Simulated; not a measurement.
# O2Er2SeHg4Pd4, r2SCAN: a self-consistent calculation at fixed positions

Program: an electronic-structure code (development build), plane waves with its own PAW datasets. The cell is a stack of two films. It was generated, and needn't be a real material.

## Input

Lengths are in Å, energies in eV and positions fractional. Keys for the starting density, mixing and convergence are left out.

```yaml
crystal:
  lattice:
    - [3.818629, 0.010791, 0.087143]
    - [-0.954644, 3.828245, -0.065977]
    - [0.377664, -0.189008, 16.637096]
  atoms:
    - { symbol: O, position: [0.749522, 0.477942, 0.178836] }
    - { symbol: O, position: [0.083698, 0.107526, 0.078762] }
    - { symbol: Er, position: [0.746294, 0.402213, 0.040208] }
    - { symbol: Er, position: [0.00637, 0.093112, 0.2147] }
    - { symbol: Se, position: [0.418647, 0.76367, 0.319741] }
    - { symbol: Hg, position: [0.772499, 0.441309, 0.470247] }
    - { symbol: Hg, position: [0.840587, 0.460983, 0.753525] }
    - { symbol: Pd, position: [0.182987, 0.418613, 0.617257] }
    - { symbol: Pd, position: [0.232407, 0.410291, 0.93336] }
    - { symbol: Pd, position: [0.297654, 0.924663, 0.477717] }
    - { symbol: Pd, position: [0.26193, 0.930423, 0.768236] }
    - { symbol: Hg, position: [0.764132, 0.912417, 0.633135] }
    - { symbol: Hg, position: [0.772214, 0.915006, 0.915512] }
kpoints:
  mp_grid: { grid: [5, 5, 1], shift: [0.5, 0.0, 0.5] }
magnetization:
  spin_polarized: false
scf:
  occupations: { method: fermi_dirac, width: 0.0192 }
  lower_state_search: standard
hamiltonian:
  pseudopotentials: { kind: paw }
  xc: r2scan
basis:
  ecutwfc: 500
```

## Result

- Free energy: -114063.5745 eV per cell, -8774.1211 eV per atom (its zero depends on the PAW datasets)
- Energy extrapolated to zero smearing: -114063.5417 eV per cell
- Valence electrons: 224
- k-points at the start of the run: 13
- Spin: not polarised

Electrons near each atom are the smooth valence density's integral over a sphere (radii in Å: O 0.95, Er 1.40, Se 1.40, Hg 1.40, Pd 1.40). The spheres may overlap, only waves up to 11 Å⁻¹ are summed, and the values aren't ionic charges.

| Atom | Electrons |
|---|---|
| O 1 | 5.66 |
| O 2 | 5.67 |
| Er 3 | 20.28 |
| Er 4 | 19.98 |
| Se 5 | 14.96 |
| Hg 6 | 18.78 |
| Hg 7 | 19.10 |
| Pd 8 | 17.61 |
| Pd 9 | 17.67 |
| Pd 10 | 17.44 |
| Pd 11 | 17.66 |
| Hg 12 | 18.95 |
| Hg 13 | 18.96 |

Long-wave Fourier components of the smooth valence density, as its integral over the cell times exp(-iG·r), in electrons:

| h k l | d, Å | Re | Im |
|---|---|---|---|
| 0 0 1 | 16.621 | -0.77 | 25.8 |
| 0 0 2 | 8.310 | 7.97 | -6.84 |
| 0 0 3 | 5.540 | 3.26 | 8.57 |
| 0 0 4 | 4.155 | 27.3 | 24.4 |
| 0 1 0 | 3.830 | -1.57 | -5.89 |
| 0 1 -1 | 3.751 | 0.67 | -13.9 |
| 0 1 1 | 3.714 | -12.3 | -26.5 |
| 1 0 0 | 3.706 | 24.8 | 15.6 |
| 1 0 1 | 3.647 | 10.8 | 20.0 |
| 1 0 -1 | 3.588 | 12.4 | 9.93 |
| 0 1 -2 | 3.509 | -0.04 | -16.9 |
| 0 1 2 | 3.448 | -42.6 | -8.21 |
| 1 0 2 | 3.434 | 2.31 | -11.0 |
| 1 0 -2 | 3.337 | -25.1 | 32.5 |

This state isn't known to be the ground state.
